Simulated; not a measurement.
# Cs4P6, a composed functional: a self-consistent calculation at fixed positions

Program: an electronic-structure code (development build), plane waves with its own PAW datasets. The cell is strained, with displaced atoms. It was generated, and needn't be a real material.

## Input

Lengths are in Å, energies in eV and positions fractional. Keys for the starting density, mixing and convergence are left out.

```yaml
crystal:
  lattice:
    - [-5.070821, -0.037133, 4.64651]
    - [5.116644, -0.028423, 4.694925]
    - [0.029462, 7.313805, 4.618625]
  atoms:
    - { symbol: Cs, position: [0.747823, 0.223282, 0.506017] }
    - { symbol: Cs, position: [0.26338, 0.741272, 0.480463] }
    - { symbol: P, position: [0.113174, 0.126073, 0.150615] }
    - { symbol: P, position: [0.287754, 0.283979, 0.860527] }
    - { symbol: P, position: [0.88514, 0.871155, 0.852405] }
    - { symbol: P, position: [0.716496, 0.756308, 0.180973] }
    - { symbol: P, position: [0.863557, 0.823852, 0.283334] }
    - { symbol: P, position: [0.157612, 0.149692, 0.707921] }
    - { symbol: Cs, position: [0.69645, 0.301016, 0.021421] }
    - { symbol: Cs, position: [0.324742, 0.707628, 0.986235] }
kpoints:
  mp_grid: { grid: [3, 3, 3], shift: [0.5, 0.0, 0.0] }
magnetization:
  spin_polarized: false
scf:
  occupations: { method: cold, width: 0.0297 }
  lower_state_search: "off"
hamiltonian:
  pseudopotentials: { kind: paw }
  xc: { exchange: { pbe: 0.66, slater: 0.34 }, correlation: pbe }
basis:
  ecutwfc: 420
```

## Result

- Free energy: -26814.8119 eV per cell, -2681.4812 eV per atom (its zero depends on the PAW datasets)
- Energy extrapolated to zero smearing: -26814.8119 eV per cell
- Valence electrons: 66
- k-points at the start of the run: 14
- Spin: not polarised

Electrons near each atom are the smooth valence density's integral over a sphere (radii in Å: Cs 1.40, P 1.39). The spheres may overlap, only waves up to 11 Å⁻¹ are summed, and the values aren't ionic charges.

| Atom | Electrons |
|---|---|
| Cs 1 | 6.68 |
| Cs 2 | 6.69 |
| P 3 | 4.66 |
| P 4 | 4.62 |
| P 5 | 4.45 |
| P 6 | 5.22 |
| P 7 | 5.33 |
| P 8 | 4.56 |
| Cs 9 | 6.68 |
| Cs 10 | 6.68 |

Long-wave Fourier components of the smooth valence density, as its integral over the cell times exp(-iG·r), in electrons:

| h k l | d, Å | Re | Im |
|---|---|---|---|
| 0 0 1 | 7.346 | 7.62 | -1.62 |
| 0 1 0 | 6.281 | 5.99 | 0.67 |
| 1 0 0 | 6.237 | 3.24 | 0.08 |
| 0 1 1 | 6.237 | 5.57 | -0.67 |
| 1 0 1 | 6.182 | 5.71 | -0.62 |
| 1 -1 0 | 5.093 | 0.50 | 1.79 |
| 1 1 1 | 4.670 | -3.81 | -0.90 |
| 1 -1 -1 | 4.189 | 7.35 | -0.87 |
| 1 -1 1 | 4.182 | 7.18 | -0.49 |
| 0 1 -1 | 4.015 | -7.90 | -0.27 |
| 1 0 -1 | 4.006 | -8.49 | 0.09 |
| 0 1 2 | 3.980 | -10.6 | -2.56 |
| 1 1 0 | 3.967 | 11.0 | 0.56 |
| 1 0 2 | 3.962 | -5.28 | -1.16 |

This state isn't known to be the ground state.
